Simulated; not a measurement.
# NaBiCs2Cl6, PBE: a self-consistent calculation at fixed positions

Program: an electronic-structure code (development build), plane waves with its own PAW datasets. The cell matches entry 4002957 of the Crystallography Open Database, at 0.994 times its volume per atom.

## Input

Lengths are in Å, energies in eV and positions fractional. Keys for the starting density, mixing and convergence are left out.

```yaml
crystal:
  lattice:
    - [0.0, 5.410226, 5.410226]
    - [5.410226, 0.0, 5.410226]
    - [5.410226, 5.410226, 0.0]
  atoms:
    - { symbol: Na, position: [0.0, 0.0, 0.0] }
    - { symbol: Bi, position: [0.5, 0.5, 0.5] }
    - { symbol: Cs, position: [0.25, 0.25, 0.25] }
    - { symbol: Cs, position: [0.75, 0.75, 0.75] }
    - { symbol: Cl, position: [0.7477, 0.2523, 0.2523] }
    - { symbol: Cl, position: [0.2523, 0.7477, 0.2523] }
    - { symbol: Cl, position: [0.2523, 0.7477, 0.7477] }
    - { symbol: Cl, position: [0.7477, 0.2523, 0.7477] }
    - { symbol: Cl, position: [0.2523, 0.2523, 0.7477] }
    - { symbol: Cl, position: [0.7477, 0.7477, 0.2523] }
kpoints:
  mp_grid: { grid: [3, 3, 3], shift: [0.0, 0.0, 0.0] }
magnetization:
  spin_polarized: false
scf:
  occupations: { method: fermi_dirac }
  lower_state_search: "off"
hamiltonian:
  pseudopotentials: { kind: paw }
  xc: pbe
basis:
  ecutwfc: 420
```

## Result

- Free energy: -31717.6781 eV per cell, -3171.7678 eV per atom (its zero depends on the PAW datasets)
- Energy extrapolated to zero smearing: -31717.6781 eV per cell
- Valence electrons: 84
- k-points at the start of the run: 4
- Spin: not polarised

Electrons near each atom are the smooth valence density's integral over a sphere (radii in Å: Na 1.40, Bi 1.40, Cs 1.40, Cl 1.28). The spheres may overlap, only waves up to 11 Å⁻¹ are summed, and the values aren't ionic charges.

| Atom | Electrons |
|---|---|
| Na 1 | 8.30 |
| Bi 2 | 12.60 |
| Cs 3 | 6.67 |
| Cs 4 | 6.67 |
| Cl 5 | 6.22 |
| Cl 6 | 6.22 |
| Cl 7 | 6.22 |
| Cl 8 | 6.22 |
| Cl 9 | 6.22 |
| Cl 10 | 6.22 |

Long-wave Fourier components of the smooth valence density, as its integral over the cell times exp(-iG·r), in electrons:

| h k l | d, Å | Re | Im |
|---|---|---|---|
| 0 0 1 | 6.247 | -4.80 | 0.00 |
| 0 1 0 | 6.247 | -4.80 | 0.00 |
| 1 0 0 | 6.247 | -4.80 | 0.00 |
| 1 1 1 | 6.247 | -4.80 | 0.00 |
| 0 1 1 | 5.410 | 18.9 | 0.00 |
| 1 0 1 | 5.410 | 18.9 | 0.00 |
| 1 1 0 | 5.410 | 18.9 | 0.00 |
| 0 1 -1 | 3.826 | 16.3 | 0.00 |
| 1 0 -1 | 3.826 | 16.3 | 0.00 |
| 1 1 2 | 3.826 | 16.3 | 0.00 |
| 1 2 1 | 3.826 | 16.3 | 0.00 |
| 1 -1 0 | 3.826 | 16.3 | 0.00 |
| 2 1 1 | 3.826 | 16.3 | 0.00 |
| 1 1 -1 | 3.263 | -1.50 | 0.00 |

This state isn't known to be the ground state.
